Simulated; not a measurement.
# S2Na2Pt2, r2SCAN: a self-consistent calculation at fixed positions

Program: an electronic-structure code (development build), plane waves with its own PAW datasets. The cell is a known structure type with other elements put in, then strained and with its atoms displaced. It was generated, and needn't be a real material.

## Input

Lengths are in Å, energies in eV and positions fractional. Keys for the starting density, mixing and convergence are left out.

```yaml
crystal:
  lattice:
    - [4.363425, 0.100097, 0.039303]
    - [0.100097, 4.275306, 0.052832]
    - [0.064045, 0.086092, 6.792244]
  atoms:
    - { symbol: S, position: [0.218091, 0.227011, 0.211082] }
    - { symbol: S, position: [0.676058, 0.755619, 0.806944] }
    - { symbol: Na, position: [0.820869, 0.243463, 0.999661] }
    - { symbol: Na, position: [0.217594, 0.750064, 0.986291] }
    - { symbol: Pt, position: [0.267328, 0.304232, 0.620018] }
    - { symbol: Pt, position: [0.769262, 0.73779, 0.31979] }
kpoints:
  mp_grid: { grid: [4, 4, 3], shift: [0.0, 0.5, 0.5] }
magnetization:
  spin_polarized: false
scf:
  occupations: { method: fermi_dirac }
  lower_state_search: "off"
hamiltonian:
  pseudopotentials: { kind: paw }
  xc: r2scan
basis:
  ecutwfc: 500
```

## Result

- Free energy: -29858.9202 eV per cell, -4976.4867 eV per atom (its zero depends on the PAW datasets)
- Energy extrapolated to zero smearing: -29858.7987 eV per cell
- Valence electrons: 66
- k-points at the start of the run: 24
- Spin: not polarised

Electrons near each atom are the smooth valence density's integral over a sphere (radii in Å: S 1.32, Na 1.40, Pt 1.40). The spheres may overlap, only waves up to 11 Å⁻¹ are summed, and the values aren't ionic charges.

| Atom | Electrons |
|---|---|
| S 1 | 5.16 |
| S 2 | 5.17 |
| Na 3 | 8.66 |
| Na 4 | 8.65 |
| Pt 5 | 16.49 |
| Pt 6 | 16.52 |

Long-wave Fourier components of the smooth valence density, as its integral over the cell times exp(-iG·r), in electrons:

| h k l | d, Å | Re | Im |
|---|---|---|---|
| 0 0 1 | 6.790 | 0.90 | -2.97 |
| 1 0 0 | 4.359 | 3.93 | -0.87 |
| 0 1 0 | 4.271 | -4.67 | 0.89 |
| 1 0 1 | 3.698 | 19.0 | -0.74 |
| 0 1 1 | 3.656 | 16.4 | 1.37 |
| 1 0 -1 | 3.639 | -9.95 | 7.93 |
| 0 1 -1 | 3.576 | -8.48 | 6.04 |
| 0 0 2 | 3.395 | 1.73 | -1.04 |
| 1 1 0 | 3.123 | -13.7 | 2.02 |
| 1 -1 0 | 2.983 | 13.6 | 3.46 |
| 1 1 1 | 2.871 | 19.6 | -1.69 |
| 1 1 -1 | 2.805 | 24.5 | -8.89 |
| 1 -1 -1 | 2.736 | -17.7 | 4.41 |
| 1 -1 1 | 2.726 | -25.8 | -1.77 |

This state isn't known to be the ground state.
